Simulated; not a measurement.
# Sr2Ag2As2, PBE: a self-consistent calculation at fixed positions

Program: an electronic-structure code (development build), plane waves with its own PAW datasets. The cell is strained, with displaced atoms. It was generated, and needn't be a real material.

## Input

Lengths are in Å, energies in eV and positions fractional. Keys for the starting density, mixing and convergence are left out.

```yaml
crystal:
  lattice:
    - [4.588721, -0.000408, -0.106364]
    - [-2.294714, 3.889741, -0.026757]
    - [-0.194715, -0.16898, 8.01203]
  atoms:
    - { symbol: Sr, position: [0.981712, 0.979094, 0.001616] }
    - { symbol: Sr, position: [0.016626, 0.023428, 0.495396] }
    - { symbol: Ag, position: [0.322466, 0.676945, 0.752398] }
    - { symbol: Ag, position: [0.649385, 0.316615, 0.252432] }
    - { symbol: As, position: [0.305567, 0.654022, 0.258538] }
    - { symbol: As, position: [0.673415, 0.332913, 0.75287] }
kpoints:
  mp_grid: { grid: [5, 5, 3], shift: [0.0, 0.5, 0.0] }
magnetization:
  spin_polarized: false
scf:
  occupations: { method: gaussian, width: 0.0181 }
  lower_state_search: "off"
hamiltonian:
  pseudopotentials: { kind: paw }
  xc: pbe
basis:
  ecutwfc: 420
```

## Result

- Free energy: -31986.3531 eV per cell, -5331.0588 eV per atom (its zero depends on the PAW datasets)
- Energy extrapolated to zero smearing: -31986.3531 eV per cell
- Valence electrons: 88
- k-points at the start of the run: 38
- Spin: not polarised

Electrons near each atom are the smooth valence density's integral over a sphere (radii in Å: Sr 1.40, Ag 1.40, As 1.40). The spheres may overlap, only waves up to 11 Å⁻¹ are summed, and the values aren't ionic charges.

| Atom | Electrons |
|---|---|
| Sr 1 | 8.06 |
| Sr 2 | 8.07 |
| Ag 3 | 18.18 |
| Ag 4 | 18.18 |
| As 5 | 14.15 |
| As 6 | 14.15 |

Long-wave Fourier components of the smooth valence density, as the integral over the cell of the density times exp(-iG·r), in electrons:

| h k l | d, Å | Re | Im |
|---|---|---|---|
| 0 0 1 | 8.000 | -0.51 | -0.31 |
| 0 0 2 | 4.000 | -41.1 | 2.84 |
| 1 -1 0 | 3.952 | -17.5 | -1.29 |
| 1 0 0 | 3.946 | -12.8 | -1.93 |
| 0 1 0 | 3.887 | -13.2 | -0.86 |
| 1 0 -1 | 3.630 | -3.38 | 1.07 |
| 1 -1 -1 | 3.571 | 5.00 | 0.72 |
| 0 1 -1 | 3.555 | 6.79 | 1.22 |
| 1 -1 1 | 3.516 | -4.54 | -1.98 |
| 1 0 1 | 3.455 | 3.61 | 2.11 |
| 0 1 1 | 3.440 | -6.21 | 1.25 |
| 1 0 -2 | 2.901 | 28.7 | 2.40 |
| 0 1 -2 | 2.848 | 29.7 | 1.54 |
| 1 -1 -2 | 2.840 | 33.3 | 2.38 |

This state isn't known to be the ground state.
